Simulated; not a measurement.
# SrRb2Cl6, a composed functional: a self-consistent calculation at fixed positions

Program: an electronic-structure code (development build), plane waves with its own PAW datasets. The cell is a known structure type with other elements put in, then strained and with its atoms displaced. It was generated, and needn't be a real material.

## Input

Lengths are in Å, energies in eV and positions fractional. Keys for the starting density, mixing and convergence are left out.

```yaml
crystal:
  lattice:
    - [0.032981, 5.401916, 5.138307]
    - [5.197731, 0.128926, 5.042362]
    - [5.223852, 5.332092, 0.102805]
  atoms:
    - { symbol: Sr, position: [0.012009, 0.984042, 0.00387] }
    - { symbol: Rb, position: [0.235719, 0.253623, 0.2587] }
    - { symbol: Rb, position: [0.772941, 0.763782, 0.746079] }
    - { symbol: Cl, position: [0.783806, 0.26062, 0.228453] }
    - { symbol: Cl, position: [0.231241, 0.761559, 0.252755] }
    - { symbol: Cl, position: [0.23658, 0.754141, 0.754523] }
    - { symbol: Cl, position: [0.779156, 0.222471, 0.770484] }
    - { symbol: Cl, position: [0.212937, 0.263774, 0.76098] }
    - { symbol: Cl, position: [0.764183, 0.769473, 0.248876] }
kpoints:
  mp_grid: { grid: [2, 2, 2], shift: [0, 0, 0] }
magnetization:
  spin_polarized: false
scf:
  occupations: { method: fermi_dirac, width: 0.0116 }
hamiltonian:
  pseudopotentials: { kind: paw }
  xc:
    exchange: hjs_pbesol
    correlation: pbesol
    exx: { coeff: 0.262, omega: 0.296 }
basis:
  ecutwfc: 420
```

## Result

The hybrid ran on the mesh above. Its free energy and density were then corrected to a 3×3×3 mesh, by adding the change that a PBEsol run showed between the two meshes.

- Free energy: -16391.6716 eV per cell, -1821.2968 eV per atom (its zero depends on the PAW datasets)
- Valence electrons: 70
- k-points at the start of the run: 8
- Spin: not polarised

Electrons near each atom are the smooth valence density's integral over a sphere (radii in Å: Sr 1.40, Rb 1.40, Cl 1.28). The spheres may overlap, only waves up to 11 Å⁻¹ are summed, and the values aren't ionic charges.

| Atom | Electrons |
|---|---|
| Sr 1 | 8.63 |
| Rb 2 | 7.43 |
| Rb 3 | 7.43 |
| Cl 4 | 6.14 |
| Cl 5 | 6.18 |
| Cl 6 | 6.19 |
| Cl 7 | 6.18 |
| Cl 8 | 6.14 |
| Cl 9 | 6.20 |

Long-wave Fourier components of the smooth valence density, as its integral over the cell times exp(-iG·r), in electrons:

| h k l | d, Å | Re | Im |
|---|---|---|---|
| 1 1 1 | 6.077 | 7.98 | 0.07 |
| 1 0 0 | 6.027 | 15.0 | -0.67 |
| 0 0 1 | 5.917 | 9.33 | -0.18 |
| 0 1 0 | 5.879 | 9.61 | 0.84 |
| 1 0 1 | 5.299 | 5.66 | 1.35 |
| 0 1 1 | 5.194 | 5.28 | -0.38 |
| 1 1 0 | 5.036 | 5.64 | 0.57 |
| 1 1 2 | 3.730 | 7.15 | -0.97 |
| 2 1 1 | 3.723 | 7.36 | -2.06 |
| 1 -1 0 | 3.689 | 7.23 | 1.67 |
| 1 2 1 | 3.618 | 7.22 | 1.36 |
| 1 0 -1 | 3.614 | 7.46 | 0.06 |
| 0 1 -1 | 3.583 | 7.11 | -0.97 |
| 2 1 2 | 3.220 | 5.32 | -0.28 |

This state isn't known to be the ground state.
